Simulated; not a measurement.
# Ru4Dy4Sn4, PBE: a self-consistent calculation at fixed positions

Program: an electronic-structure code (development build), plane waves with its own PAW datasets. The cell is a known structure type with other elements put in, then strained and with its atoms displaced. It was generated, and needn't be a real material.

## Input

Lengths are in Å, energies in eV and positions fractional. Keys for the starting density, mixing and convergence are left out.

```yaml
crystal:
  lattice:
    - [7.250709, 0.062019, -0.008462]
    - [0.038808, 4.600918, -0.060118]
    - [-0.009102, -0.103344, 7.703262]
  atoms:
    - { symbol: Ru, position: [0.200327, 0.287643, 0.057712] }
    - { symbol: Ru, position: [0.295337, 0.692874, 0.580124] }
    - { symbol: Ru, position: [0.667537, 0.236791, 0.414447] }
    - { symbol: Ru, position: [0.757341, 0.747718, 0.879597] }
    - { symbol: Dy, position: [0.074574, 0.245225, 0.688811] }
    - { symbol: Dy, position: [0.529989, 0.746382, 0.174909] }
    - { symbol: Dy, position: [0.472507, 0.317052, 0.802765] }
    - { symbol: Dy, position: [0.01354, 0.755501, 0.297987] }
    - { symbol: Sn, position: [0.368863, 0.280705, 0.445421] }
    - { symbol: Sn, position: [0.223943, 0.788357, 0.940123] }
    - { symbol: Sn, position: [0.806908, 0.263188, 0.080287] }
    - { symbol: Sn, position: [0.652252, 0.751338, 0.579538] }
kpoints:
  mp_grid: { grid: [3, 4, 3], shift: [0.0, 0.5, 0.0] }
magnetization:
  spin_polarized: false
scf:
  occupations: { method: fermi_dirac }
  lower_state_search: "off"
hamiltonian:
  pseudopotentials: { kind: paw }
  xc: pbe
basis:
  ecutwfc: 420
```

## Result

- Free energy: -90017.8439 eV per cell, -7501.4870 eV per atom (its zero depends on the PAW datasets)
- Energy extrapolated to zero smearing: -90016.3218 eV per cell
- Valence electrons: 200
- k-points at the start of the run: 18
- Spin: not polarised

Electrons near each atom are the smooth valence density's integral over a sphere (radii in Å: Ru 1.40, Dy 1.40, Sn 1.40). The spheres may overlap, only waves up to 11 Å⁻¹ are summed, and the values aren't ionic charges.

| Atom | Electrons |
|---|---|
| Ru 1 | 15.30 |
| Ru 2 | 15.62 |
| Ru 3 | 15.54 |
| Ru 4 | 15.15 |
| Dy 5 | 18.02 |
| Dy 6 | 18.02 |
| Dy 7 | 18.17 |
| Dy 8 | 17.88 |
| Sn 9 | 13.19 |
| Sn 10 | 12.67 |
| Sn 11 | 12.41 |
| Sn 12 | 12.66 |

Long-wave Fourier components of the smooth valence density, as its integral over the cell times exp(-iG·r), in electrons:

| h k l | d, Å | Re | Im |
|---|---|---|---|
| 0 0 1 | 7.701 | 0.78 | 5.34 |
| 1 0 0 | 7.250 | -17.0 | -9.70 |
| 1 0 -1 | 5.284 | -3.39 | 5.71 |
| 1 0 1 | 5.274 | 20.1 | -2.88 |
| 0 1 0 | 4.599 | -12.9 | 0.84 |
| 0 1 -1 | 3.995 | -13.3 | 7.91 |
| 1 1 0 | 3.914 | -0.56 | 5.55 |
| 0 1 1 | 3.904 | 15.0 | -2.75 |
| 1 -1 0 | 3.854 | 17.3 | 7.36 |
| 0 0 2 | 3.851 | 3.55 | -4.08 |
| 2 0 0 | 3.625 | -6.55 | -20.0 |
| 1 1 -1 | 3.523 | -11.9 | -7.23 |
| 1 -1 1 | 3.476 | -1.30 | 22.7 |
| 1 1 1 | 3.456 | -0.75 | -21.6 |

This state isn't known to be the ground state.
